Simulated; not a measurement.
# La2Co2O3Se2, r2SCAN: a self-consistent calculation at fixed positions

Program: an electronic-structure code (development build), plane waves with its own PAW datasets. The cell is strained, with displaced atoms. It was generated, and needn't be a real material.

## Input

Lengths are in Å, energies in eV and positions fractional. Keys for the starting density, mixing and convergence are left out.

```yaml
crystal:
  lattice:
    - [-0.003652, 3.984994, 0.015406]
    - [4.025512, -0.003652, 0.048053]
    - [1.902152, 1.955796, -9.084506]
  atoms:
    - { symbol: La, position: [0.665872, 0.656751, 0.644967] }
    - { symbol: La, position: [0.329749, 0.333586, 0.379205] }
    - { symbol: Co, position: [0.991345, 0.473705, 0.015607] }
    - { symbol: Co, position: [0.454048, 0.947015, 0.01074] }
    - { symbol: O, position: [0.201337, 0.803588, 0.518032] }
    - { symbol: O, position: [0.790923, 0.246706, 0.504521] }
    - { symbol: O, position: [0.486676, 0.459214, 0.009499] }
    - { symbol: Se, position: [0.081032, 0.078673, 0.812228] }
    - { symbol: Se, position: [0.927669, 0.935715, 0.181295] }
kpoints:
  mp_grid: { grid: [5, 5, 2], shift: [0.0, 0.0, 0.0] }
magnetization:
  spin_polarized: false
scf:
  occupations: { method: fermi_dirac }
  lower_state_search: "off"
hamiltonian:
  pseudopotentials: { kind: paw }
  xc: r2scan
basis:
  ecutwfc: 500
```

## Result

- Free energy: -35463.6670 eV per cell, -3940.4074 eV per atom (its zero depends on the PAW datasets)
- Energy extrapolated to zero smearing: -35463.6081 eV per cell
- Valence electrons: 106
- k-points at the start of the run: 26
- Spin: not polarised

Electrons near each atom are the smooth valence density's integral over a sphere (radii in Å: La 1.40, Co 1.39, O 0.95, Se 1.40). The spheres may overlap, only waves up to 11 Å⁻¹ are summed, and the values aren't ionic charges.

| Atom | Electrons |
|---|---|
| La 1 | 8.31 |
| La 2 | 8.31 |
| Co 3 | 16.71 |
| Co 4 | 16.68 |
| O 5 | 5.78 |
| O 6 | 5.79 |
| O 7 | 5.70 |
| Se 8 | 15.12 |
| Se 9 | 15.21 |

Long-wave Fourier components of the smooth valence density, as its integral over the cell times exp(-iG·r), in electrons:

| h k l | d, Å | Re | Im |
|---|---|---|---|
| 0 0 1 | 9.114 | 26.0 | -0.96 |
| 0 0 2 | 4.557 | 25.5 | -7.56 |
| 0 1 0 | 3.950 | 12.9 | -0.52 |
| 0 1 1 | 3.910 | 8.23 | 1.94 |
| 1 0 0 | 3.899 | 15.0 | -4.30 |
| 1 0 1 | 3.887 | 8.76 | -3.62 |
| 0 1 -1 | 3.393 | 2.13 | 1.38 |
| 1 0 -1 | 3.344 | 0.46 | -2.68 |
| 1 0 2 | 3.321 | -0.42 | -5.19 |
| 0 1 2 | 3.319 | -0.97 | 0.62 |
| 0 0 3 | 3.038 | 5.53 | -7.92 |
| 1 -1 0 | 2.834 | 0.33 | -0.07 |
| 1 1 1 | 2.829 | 0.47 | -6.27 |
| 0 1 -2 | 2.735 | -27.9 | 0.27 |

This state isn't known to be the ground state.
